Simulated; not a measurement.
# Au2Si2CeBr2O2Sm2, a composed functional: a self-consistent calculation at fixed positions

Program: an electronic-structure code (development build), plane waves with its own PAW datasets. The cell is a stack of two films. It was generated, and needn't be a real material.

## Input

Lengths are in Å, energies in eV and positions fractional. Keys for the starting density, mixing and convergence are left out.

```yaml
crystal:
  lattice:
    - [4.166823, 0.065283, -0.164598]
    - [-0.065283, -4.223954, -0.036257]
    - [-0.53165, 0.117109, 13.925459]
  atoms:
    - { symbol: Au, position: [0.452517, 0.420403, 0.347784] }
    - { symbol: Au, position: [0.018005, 0.990234, 0.371336] }
    - { symbol: Si, position: [0.492621, 0.9426, 0.247908] }
    - { symbol: Si, position: [0.522647, 0.874331, 0.061645] }
    - { symbol: Ce, position: [0.958505, 0.406746, 0.151102] }
    - { symbol: Br, position: [0.352805, 0.76919, 0.811636] }
    - { symbol: Br, position: [0.805599, 0.252469, 0.639448] }
    - { symbol: O, position: [0.359983, 0.280539, 0.447513] }
    - { symbol: O, position: [0.844658, 0.761741, 0.472518] }
    - { symbol: Sm, position: [0.329973, 0.7633, 0.538384] }
    - { symbol: Sm, position: [0.913465, 0.325674, 0.923131] }
kpoints:
  mp_grid: { grid: [4, 4, 2], shift: [0.5, 0.5, 0.5] }
magnetization:
  spin_polarized: false
scf:
  occupations: { method: fermi_dirac }
  lower_state_search: standard
hamiltonian:
  pseudopotentials: { kind: paw }
  xc: { exchange: r2scan, correlation: pbesol }
basis:
  ecutwfc: 500
```

## Result

- Free energy: -57506.7449 eV per cell, -5227.8859 eV per atom (its zero depends on the PAW datasets)
- Energy extrapolated to zero smearing: -57506.5165 eV per cell
- Valence electrons: 116
- k-points at the start of the run: 16
- Spin: not polarised

Electrons near each atom are the smooth valence density's integral over a sphere (radii in Å: Au 1.40, Si 1.40, Ce 1.40, Br 1.40, O 0.95, Sm 1.40). The spheres may overlap, only waves up to 11 Å⁻¹ are summed, and the values aren't ionic charges.

| Atom | Electrons |
|---|---|
| Au 1 | 19.14 |
| Au 2 | 18.32 |
| Si 3 | 3.41 |
| Si 4 | 3.18 |
| Ce 5 | 9.29 |
| Br 6 | 6.10 |
| Br 7 | 6.15 |
| O 8 | 6.23 |
| O 9 | 5.81 |
| Sm 10 | 13.75 |
| Sm 11 | 13.62 |

Long-wave Fourier components of the smooth valence density, as its integral over the cell times exp(-iG·r), in electrons:

| h k l | d, Å | Re | Im |
|---|---|---|---|
| 0 0 1 | 13.892 | -27.9 | -23.7 |
| 0 0 2 | 6.946 | 14.1 | 30.3 |
| 0 0 3 | 4.631 | 4.59 | -3.41 |
| 0 1 0 | 4.222 | -4.92 | -6.39 |
| 1 0 0 | 4.156 | 5.76 | -6.73 |
| 1 0 -1 | 4.070 | 15.5 | 14.0 |
| 0 1 -1 | 4.061 | -2.85 | -13.2 |
| 0 1 1 | 4.018 | -15.1 | -11.8 |
| 1 0 1 | 3.899 | 7.30 | 15.0 |
| 1 0 -2 | 3.696 | -0.86 | -3.82 |
| 0 1 -2 | 3.638 | -8.11 | 4.36 |
| 0 1 2 | 3.578 | 11.3 | 7.81 |
| 0 0 4 | 3.473 | -21.8 | -1.12 |
| 1 0 2 | 3.450 | 9.20 | 1.48 |

This state isn't known to be the ground state.
